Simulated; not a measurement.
# Ca8O7, PBE: a self-consistent calculation at fixed positions

Program: an electronic-structure code (development build), plane waves with its own PAW datasets. The cell is a crystal's, with a point defect. It was generated, and needn't be a real material.

## Input

Lengths are in Å, energies in eV and positions fractional. Keys for the starting density, mixing and convergence are left out.

```yaml
crystal:
  lattice:
    - [0.0, 4.85994993, 4.85994993]
    - [4.85994993, 0.0, 4.85994993]
    - [4.85994993, 4.85994993, 0.0]
  atoms:
    - { symbol: Ca, position: [0.0, 0.0, 0.0] }
    - { symbol: Ca, position: [0.010059417, 0.010059417, 0.489940583], spin: 0.1667 }
    - { symbol: Ca, position: [0.010059417, 0.489940583, 0.010059417], spin: 0.1667 }
    - { symbol: Ca, position: [0.010059417, 0.489940583, 0.489940583], spin: 0.1667 }
    - { symbol: Ca, position: [0.489940583, 0.010059417, 0.010059417], spin: 0.1667 }
    - { symbol: Ca, position: [0.489940583, 0.010059417, 0.489940583], spin: 0.1667 }
    - { symbol: Ca, position: [0.489940583, 0.489940583, 0.010059417], spin: 0.1667 }
    - { symbol: Ca, position: [0.5, 0.5, 0.5] }
    - { symbol: O, position: [0.25, 0.25, 0.25] }
    - { symbol: O, position: [0.25, 0.25, 0.75] }
    - { symbol: O, position: [0.25, 0.75, 0.25] }
    - { symbol: O, position: [0.25, 0.75, 0.75] }
    - { symbol: O, position: [0.75, 0.25, 0.25] }
    - { symbol: O, position: [0.75, 0.25, 0.75] }
    - { symbol: O, position: [0.75, 0.75, 0.25] }
kpoints:
  mp_grid: { grid: [3, 3, 3], shift: [0.0, 0.0, 0.0] }
magnetization:
  spin_polarized: true
scf:
  occupations: { method: gaussian, width: 0.0126 }
hamiltonian:
  pseudopotentials: { kind: paw }
  xc: pbe
basis:
  ecutwfc: 420
total_charge: 1
```

## Result

- Free energy: -18540.0025 eV per cell, -1236.0002 eV per atom (its zero depends on the PAW datasets)
- Energy extrapolated to zero smearing: -18540.0025 eV per cell
- Valence electrons: 121
- k-points at the start of the run: 4
- Spin: collinear
- Total spin moment of the cell: about 1.0 μB

Electrons near each atom are the smooth valence density's integral over a sphere (radii in Å: Ca 1.40, O 0.95). The spheres may overlap, only waves up to 11 Å⁻¹ are summed, and the values aren't ionic charges. The spin moments are the program's own, from other spheres that don't overlap.

| Atom | Electrons | Spin moment, μB |
|---|---|---|
| Ca 1 | 8.59 | 0.00 |
| Ca 2 | 8.58 | 0.02 |
| Ca 3 | 8.58 | 0.02 |
| Ca 4 | 8.58 | 0.02 |
| Ca 5 | 8.58 | 0.02 |
| Ca 6 | 8.58 | 0.02 |
| Ca 7 | 8.58 | 0.02 |
| Ca 8 | 8.59 | 0.00 |
| O 9 | 5.70 | 0.01 |
| O 10 | 5.63 | 0.01 |
| O 11 | 5.63 | 0.01 |
| O 12 | 5.63 | 0.01 |
| O 13 | 5.63 | 0.01 |
| O 14 | 5.63 | 0.01 |
| O 15 | 5.63 | 0.01 |

Long-wave Fourier components of the smooth valence density, as its integral over the cell times exp(-iG·r), in electrons:

| h k l | d, Å | Re | Im |
|---|---|---|---|
| 0 0 1 | 5.612 | 0.00 | -8.74 |
| 0 1 0 | 5.612 | 0.00 | -8.74 |
| 1 0 0 | 5.612 | 0.00 | -8.74 |
| 1 1 1 | 5.612 | 0.00 | 8.74 |
| 0 1 1 | 4.860 | 5.56 | 0.00 |
| 1 0 1 | 4.860 | 5.56 | 0.00 |
| 1 1 0 | 4.860 | 5.56 | 0.00 |
| 0 1 -1 | 3.437 | -4.72 | 0.00 |
| 1 0 -1 | 3.437 | -4.72 | 0.00 |
| 1 1 2 | 3.437 | -4.72 | 0.00 |
| 1 -1 0 | 3.437 | -4.72 | 0.00 |
| 1 2 1 | 3.437 | -4.72 | 0.00 |
| 2 1 1 | 3.437 | -4.72 | 0.00 |
| 1 1 -1 | 2.931 | 0.00 | -3.79 |

This state isn't known to be the ground state.
